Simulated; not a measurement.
# Ir2As4, revPBE: a self-consistent calculation at fixed positions

Program: an electronic-structure code (development build), plane waves with its own PAW datasets. The cell is a known structure type with other elements put in, at an estimated volume. It was generated, and needn't be a real material.

## Input

Lengths are in Å, energies in eV and positions fractional. Keys for the starting density, mixing and convergence are left out.

```yaml
crystal:
  lattice:
    - [5.47267434, 0.0, 0.0]
    - [0.0, 6.13395849, 0.0]
    - [0.0, 0.0, 2.99989388]
  atoms:
    - { symbol: Ir, position: [0.0, 0.0, 0.0], spin: 1, spin_axis: [-0.43281, -0.37777, 0.81852] }
    - { symbol: Ir, position: [0.5, 0.5, 0.5], spin: 1, spin_axis: [0.30639, 0.01084, 0.95184] }
    - { symbol: As, position: [0.1875, 0.3579, 0.0027] }
    - { symbol: As, position: [0.8125, 0.6421, 0.0027] }
    - { symbol: As, position: [0.3125, 0.8579, 0.5027] }
    - { symbol: As, position: [0.6875, 0.1421, 0.5027] }
kpoints:
  mp_grid: { grid: [4, 3, 6], shift: [0.5, 0.0, 0.0] }
magnetization:
  noncollinear: true
  spin_orbit: false
scf:
  occupations: { method: fermi_dirac }
hamiltonian:
  pseudopotentials: { kind: paw }
  xc: revpbe
basis:
  ecutwfc: 420
```

## Result

- Free energy: -43331.9852 eV per cell, -7221.9975 eV per atom (its zero depends on the PAW datasets)
- Energy extrapolated to zero smearing: -43331.9337 eV per cell
- Valence electrons: 94
- k-points at the start of the run: 16
- Spin: spinor wavefunctions, with every site's spin moment under 0.01 μB

Electrons near each atom are the smooth valence density's integral over a sphere (radii in Å: Ir 1.40, As 1.40). The spheres may overlap, only waves up to 11 Å⁻¹ are summed, and the values aren't ionic charges.

| Atom | Electrons |
|---|---|
| Ir 1 | 16.42 |
| Ir 2 | 16.42 |
| As 3 | 14.35 |
| As 4 | 14.35 |
| As 5 | 14.35 |
| As 6 | 14.35 |

Long-wave Fourier components of the smooth valence density, as the integral over the cell of the density times exp(-iG·r), in electrons:

| h k l | d, Å | Re | Im |
|---|---|---|---|
| 1 1 0 | 4.084 | 13.8 | 0.00 |
| 1 -1 0 | 4.084 | 13.8 | 0.00 |
| 0 2 0 | 3.067 | 11.7 | 0.00 |
| 2 0 0 | 2.736 | -8.47 | 0.00 |
| 0 1 1 | 2.695 | -5.59 | 0.40 |
| 0 1 -1 | 2.695 | -5.59 | -0.40 |
| 1 2 0 | 2.675 | 33.3 | 0.00 |
| 1 -2 0 | 2.675 | -33.3 | 0.00 |
| 1 0 1 | 2.631 | 31.3 | -0.23 |
| 1 0 -1 | 2.631 | 31.3 | 0.23 |
| 2 1 0 | 2.499 | -19.3 | 0.00 |
| 2 -1 0 | 2.499 | 19.3 | 0.00 |
| 1 1 1 | 2.418 | -24.5 | 0.42 |
| 1 1 -1 | 2.418 | -24.5 | -0.42 |

This state isn't known to be the ground state.
